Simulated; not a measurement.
# Pd, PBE: a self-consistent calculation at fixed positions

Program: an electronic-structure code (development build), plane waves with its own PAW datasets. The system is an isolated atom, molecule or cluster in a periodic box.

## Input

Lengths are in Å, energies in eV and positions fractional. Keys for the starting density, mixing and convergence are left out.

```yaml
crystal:
  lattice:
    - [6.298398, 0.0, 0.0]
    - [0.0, 7.926953, 0.0]
    - [0.0, 0.0, 7.900663]
  atoms:
    - { symbol: Pd, position: [0.003862, 0.845481, 0.551701] }
kpoints:
  mp_grid: { grid: [1, 1, 1], shift: [0.0, 0.0, 0.0] }
magnetization:
  spin_polarized: false
scf:
  occupations: { method: fermi_dirac }
  lower_state_search: "off"
hamiltonian:
  pseudopotentials: { kind: paw }
  xc: pbe
basis:
  ecutwfc: 420
```

## Result

- Free energy: -6969.1854 eV per cell, -6969.1854 eV per atom (its zero depends on the PAW datasets)
- Energy extrapolated to zero smearing: -6969.1338 eV per cell
- Valence electrons: 18
- k-points at the start of the run: 1
- Spin: not polarised

Electrons near each atom are the smooth valence density's integral over a sphere (radii in Å: Pd 1.40). The spheres may overlap, only waves up to 11 Å⁻¹ are summed, and the values aren't ionic charges.

| Atom | Electrons |
|---|---|
| Pd 1 | 16.96 |

Long-wave Fourier components of the smooth valence density, as its integral over the cell times exp(-iG·r), in electrons:

| h k l | d, Å | Re | Im |
|---|---|---|---|
| 0 1 0 | 7.927 | 9.50 | 13.9 |
| 0 0 1 | 7.901 | -15.9 | 5.37 |
| 1 0 0 | 6.298 | 16.2 | -0.39 |
| 0 1 1 | 5.596 | -12.6 | -9.50 |
| 0 1 -1 | 5.596 | -4.28 | -15.2 |
| 1 1 0 | 4.931 | 8.88 | 12.3 |
| 1 -1 0 | 4.931 | 8.27 | -12.8 |
| 1 0 1 | 4.925 | -14.3 | 5.20 |
| 1 0 -1 | 4.925 | -14.5 | -4.50 |
| 1 1 1 | 4.183 | -11.6 | -8.34 |
| 1 1 -1 | 4.183 | -4.22 | -13.7 |
| 1 -1 1 | 4.183 | -3.55 | 13.9 |
| 1 -1 -1 | 4.183 | -11.2 | 8.89 |
| 0 2 0 | 3.963 | -5.07 | 13.0 |

This state isn't known to be the ground state.
